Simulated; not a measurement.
# ZnPdY, PBE: a self-consistent calculation at fixed positions

Program: an electronic-structure code (development build), plane waves with its own PAW datasets. The cell is a known structure type with other elements put in, then strained and with its atoms displaced. It was generated, and needn't be a real material.

## Input

Lengths are in Å, energies in eV and positions fractional. Keys for the starting density, mixing and convergence are left out.

```yaml
crystal:
  lattice:
    - [-0.000774, 3.065443, 3.066678]
    - [3.069786, -0.003127, 3.06903]
    - [3.066199, 3.064209, 0.00046]
  atoms:
    - { symbol: Zn, position: [0.969815, 0.037854, 0.004634] }
    - { symbol: Pd, position: [0.274019, 0.262423, 0.237746] }
    - { symbol: "Y", position: [0.539563, 0.46045, 0.49747] }
kpoints:
  mp_grid: { grid: [5, 5, 5], shift: [0.0, 0.0, 0.0] }
magnetization:
  spin_polarized: false
scf:
  occupations: { method: fermi_dirac }
  lower_state_search: "off"
hamiltonian:
  pseudopotentials: { kind: paw }
  xc: pbe
basis:
  ecutwfc: 420
```

## Result

- Free energy: -14141.4831 eV per cell, -4713.8277 eV per atom (its zero depends on the PAW datasets)
- Energy extrapolated to zero smearing: -14141.4527 eV per cell
- Valence electrons: 41
- k-points at the start of the run: 63
- Spin: not polarised

Electrons near each atom are the smooth valence density's integral over a sphere (radii in Å: Zn 1.40, Pd 1.40, Y 1.40). The spheres may overlap, only waves up to 11 Å⁻¹ are summed, and the values aren't ionic charges.

| Atom | Electrons |
|---|---|
| Zn 1 | 11.45 |
| Pd 2 | 17.67 |
| Y 3 | 9.15 |

Long-wave Fourier components of the smooth valence density, as its integral over the cell times exp(-iG·r), in electrons:

| h k l | d, Å | Re | Im |
|---|---|---|---|
| 0 1 0 | 3.546 | 1.83 | -16.8 |
| 1 0 0 | 3.542 | 0.98 | -9.66 |
| 1 1 1 | 3.541 | 4.90 | 12.1 |
| 0 0 1 | 3.540 | 3.94 | -13.4 |
| 0 1 1 | 3.068 | 1.55 | -0.86 |
| 1 1 0 | 3.068 | 2.35 | 2.28 |
| 1 0 1 | 3.066 | 1.82 | 1.03 |
| 1 -1 0 | 2.171 | 17.3 | 0.62 |
| 1 2 1 | 2.170 | 17.7 | -3.12 |
| 0 1 -1 | 2.169 | 18.1 | -1.91 |
| 1 0 -1 | 2.168 | 17.8 | -1.26 |
| 2 1 1 | 2.168 | 17.8 | -2.46 |
| 1 1 2 | 2.167 | 18.3 | -1.24 |
| 0 2 1 | 1.851 | 3.62 | 2.38 |

This state isn't known to be the ground state.
